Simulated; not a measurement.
# Mo4S8Al, r2SCAN: a self-consistent calculation at fixed positions

Program: an electronic-structure code (development build), plane waves with its own PAW datasets. The cell is strained, with displaced atoms. It was generated, and needn't be a real material.

## Input

Lengths are in Å, energies in eV and positions fractional. Keys for the starting density, mixing and convergence are left out.

```yaml
crystal:
  lattice:
    - [7.022391, 0.048626, -0.004557]
    - [3.513688, 5.867026, 0.236604]
    - [3.481663, 2.182348, 5.568142]
  atoms:
    - { symbol: Mo, position: [0.452823, 0.335508, 0.41857] }
    - { symbol: S, position: [0.634464, 0.637605, 0.665861] }
    - { symbol: S, position: [0.599711, 0.639275, 0.137156] }
    - { symbol: S, position: [0.131882, 0.592381, 0.608298] }
    - { symbol: S, position: [0.661723, 0.054488, 0.634265] }
    - { symbol: Al, position: [0.048504, 0.967851, 0.931264] }
    - { symbol: S, position: [0.10268, 0.181085, 0.568377] }
    - { symbol: S, position: [0.676213, 0.144014, 0.082731] }
    - { symbol: S, position: [0.173024, 0.593068, 0.133023] }
    - { symbol: S, position: [0.129301, 0.124526, 0.134569] }
    - { symbol: Mo, position: [0.404035, 0.371782, 0.857723] }
    - { symbol: Mo, position: [0.841016, 0.410141, 0.421117] }
    - { symbol: Mo, position: [0.420273, 0.807436, 0.393006] }
kpoints:
  mp_grid: { grid: [3, 4, 4], shift: [0.0, 0.0, 0.0] }
magnetization:
  spin_polarized: false
scf:
  occupations: { method: fermi_dirac, width: 0.036 }
  lower_state_search: "off"
hamiltonian:
  pseudopotentials: { kind: paw }
  xc: r2scan
basis:
  ecutwfc: 500
```

## Result

- Free energy: -27662.4953 eV per cell, -2127.8843 eV per atom (its zero depends on the PAW datasets)
- Energy extrapolated to zero smearing: -27662.4748 eV per cell
- Valence electrons: 107
- k-points at the start of the run: 26
- Spin: not polarised

Electrons near each atom are the smooth valence density's integral over a sphere (radii in Å: Mo 1.40, S 1.32, Al 1.40). The spheres may overlap, only waves up to 11 Å⁻¹ are summed, and the values aren't ionic charges.

| Atom | Electrons |
|---|---|
| Mo 1 | 13.23 |
| S 2 | 5.55 |
| S 3 | 5.83 |
| S 4 | 5.48 |
| S 5 | 5.69 |
| Al 6 | 2.95 |
| S 7 | 6.14 |
| S 8 | 5.56 |
| S 9 | 5.66 |
| S 10 | 5.39 |
| Mo 11 | 12.72 |
| Mo 12 | 13.15 |
| Mo 13 | 12.88 |

Long-wave Fourier components of the smooth valence density, as the integral over the cell of the density times exp(-iG·r), in electrons:

| h k l | d, Å | Re | Im |
|---|---|---|---|
| 1 1 1 | 5.732 | -14.1 | 13.1 |
| 1 0 0 | 5.717 | -21.9 | -5.64 |
| 0 0 1 | 5.478 | -20.2 | -8.88 |
| 0 1 0 | 5.362 | -18.9 | -13.5 |
| 0 1 1 | 4.942 | 10.5 | 0.05 |
| 1 1 0 | 4.784 | 6.74 | -1.00 |
| 1 0 1 | 4.739 | 4.64 | -3.52 |
| 2 1 1 | 3.511 | 4.71 | 6.37 |
| 1 0 -1 | 3.464 | 2.19 | -4.04 |
| 1 1 2 | 3.454 | 2.38 | 2.90 |
| 1 2 1 | 3.412 | 1.07 | -6.44 |
| 1 -1 0 | 3.389 | 1.91 | 1.30 |
| 0 1 -1 | 3.240 | 1.48 | 0.84 |
| 1 2 2 | 2.986 | 6.17 | 14.0 |

This state isn't known to be the ground state.
